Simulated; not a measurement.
# F2Cu2As4, PBE: a self-consistent calculation at fixed positions

Program: an electronic-structure code (development build), plane waves with its own PAW datasets. The cell is a known structure type with other elements put in, then strained and with its atoms displaced. It was generated, and needn't be a real material.

## Input

Lengths are in Å, energies in eV and positions fractional. Keys for the starting density, mixing and convergence are left out.

```yaml
crystal:
  lattice:
    - [3.520926, 0.031182, 0.058136]
    - [0.031182, 3.406435, 0.050885]
    - [0.147355, 0.128976, 8.976566]
  atoms:
    - { symbol: F, position: [0.246305, 0.252984, 0.232059] }
    - { symbol: F, position: [0.787719, 0.737102, 0.719182] }
    - { symbol: Cu, position: [0.787127, 0.271704, 0.496703] }
    - { symbol: Cu, position: [0.20611, 0.791061, 0.480834] }
    - { symbol: As, position: [0.758705, 0.231118, 0.01589] }
    - { symbol: As, position: [0.217689, 0.769083, 0.025532] }
    - { symbol: As, position: [0.715152, 0.736664, 0.32468] }
    - { symbol: As, position: [0.208096, 0.233277, 0.660834] }
kpoints:
  mp_grid: { grid: [5, 5, 2], shift: [0.5, 0.5, 0.5] }
magnetization:
  spin_polarized: false
scf:
  occupations: { method: fermi_dirac }
  lower_state_search: "off"
hamiltonian:
  pseudopotentials: { kind: paw }
  xc: pbe
basis:
  ecutwfc: 420
```

## Result

- Free energy: -34283.7946 eV per cell, -4285.4743 eV per atom (its zero depends on the PAW datasets)
- Energy extrapolated to zero smearing: -34283.7195 eV per cell
- Valence electrons: 112
- k-points at the start of the run: 25
- Spin: not polarised

Electrons near each atom are the smooth valence density's integral over a sphere (radii in Å: F 0.96, Cu 1.40, As 1.40). The spheres may overlap, only waves up to 11 Å⁻¹ are summed, and the values aren't ionic charges.

| Atom | Electrons |
|---|---|
| F 1 | 6.67 |
| F 2 | 6.65 |
| Cu 3 | 19.51 |
| Cu 4 | 19.45 |
| As 5 | 14.26 |
| As 6 | 14.24 |
| As 7 | 14.30 |
| As 8 | 14.27 |

Long-wave Fourier components of the smooth valence density, as its integral over the cell times exp(-iG·r), in electrons:

| h k l | d, Å | Re | Im |
|---|---|---|---|
| 0 0 1 | 8.970 | -22.9 | -6.99 |
| 0 0 2 | 4.485 | 31.9 | -6.44 |
| 1 0 0 | 3.519 | 12.6 | 0.35 |
| 0 1 0 | 3.405 | 4.04 | -0.37 |
| 1 0 1 | 3.313 | -0.81 | 3.66 |
| 1 0 -1 | 3.240 | -10.2 | -5.40 |
| 0 1 1 | 3.214 | 9.62 | 0.09 |
| 0 1 -1 | 3.153 | -8.30 | -1.13 |
| 0 0 3 | 2.990 | 11.2 | -10.3 |
| 1 0 2 | 2.813 | -5.17 | -4.18 |
| 0 1 2 | 2.751 | -12.5 | -3.40 |
| 1 0 -2 | 2.726 | 21.3 | 3.89 |
| 0 1 -2 | 2.675 | 20.6 | -1.01 |
| 1 1 0 | 2.469 | 16.5 | -8.24 |

This state isn't known to be the ground state.
